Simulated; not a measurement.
# Pd2Sc2O4, PBE: a self-consistent calculation at fixed positions

Program: an electronic-structure code (development build), plane waves with its own PAW datasets. The cell is a known structure type with other elements put in, then strained and with its atoms displaced. It was generated, and needn't be a real material.

## Input

Lengths are in Å, energies in eV and positions fractional. Keys for the starting density, mixing and convergence are left out.

```yaml
crystal:
  lattice:
    - [1.606339, 2.832235, -0.050488]
    - [-1.568968, 2.810659, -0.004281]
    - [-0.17615, -0.120543, 12.073347]
  atoms:
    - { symbol: Pd, position: [0.356489, 0.330224, 0.25196] }
    - { symbol: Pd, position: [0.647112, 0.645807, 0.754451] }
    - { symbol: Sc, position: [0.014054, 0.952745, 0.006396] }
    - { symbol: Sc, position: [0.027595, 0.017638, 0.504157] }
    - { symbol: O, position: [0.371608, 0.31961, 0.077518] }
    - { symbol: O, position: [0.687123, 0.656524, 0.57292] }
    - { symbol: O, position: [0.323943, 0.323535, 0.418365] }
    - { symbol: O, position: [0.677114, 0.69219, 0.923641] }
kpoints:
  mp_grid: { grid: [6, 6, 2], shift: [0.0, 0.0, 0.5] }
magnetization:
  spin_polarized: false
scf:
  occupations: { method: fermi_dirac }
  lower_state_search: "off"
hamiltonian:
  pseudopotentials: { kind: paw }
  xc: pbe
basis:
  ecutwfc: 420
```

## Result

- Free energy: -20494.1260 eV per cell, -2561.7657 eV per atom (its zero depends on the PAW datasets)
- Energy extrapolated to zero smearing: -20494.0984 eV per cell
- Valence electrons: 82
- k-points at the start of the run: 36
- Spin: not polarised

Electrons near each atom are the smooth valence density's integral over a sphere (radii in Å: Pd 1.40, Sc 1.40, O 0.95). The spheres may overlap, only waves up to 11 Å⁻¹ are summed, and the values aren't ionic charges.

| Atom | Electrons |
|---|---|
| Pd 1 | 17.11 |
| Pd 2 | 17.03 |
| Sc 3 | 10.40 |
| Sc 4 | 10.32 |
| O 5 | 5.78 |
| O 6 | 5.76 |
| O 7 | 5.73 |
| O 8 | 5.74 |

Long-wave Fourier components of the smooth valence density, as its integral over the cell times exp(-iG·r), in electrons:

| h k l | d, Å | Re | Im |
|---|---|---|---|
| 0 0 1 | 12.068 | 0.28 | -0.48 |
| 0 0 2 | 6.034 | -0.71 | 0.39 |
| 0 0 3 | 4.023 | -0.61 | -0.41 |
| 0 0 4 | 3.017 | 29.7 | -3.85 |
| 1 1 0 | 2.821 | -5.10 | -0.17 |
| 1 0 0 | 2.782 | -9.98 | -0.51 |
| 1 1 -1 | 2.759 | -26.4 | 2.64 |
| 0 1 0 | 2.751 | -7.87 | 0.05 |
| 1 1 1 | 2.735 | 27.2 | 4.21 |
| 1 0 -1 | 2.732 | 22.4 | 0.45 |
| 0 1 1 | 2.691 | -23.9 | 1.54 |
| 1 0 1 | 2.690 | -24.4 | 2.06 |
| 0 1 -1 | 2.673 | 24.7 | 4.22 |
| 1 1 -2 | 2.575 | 11.8 | 2.36 |

This state isn't known to be the ground state.
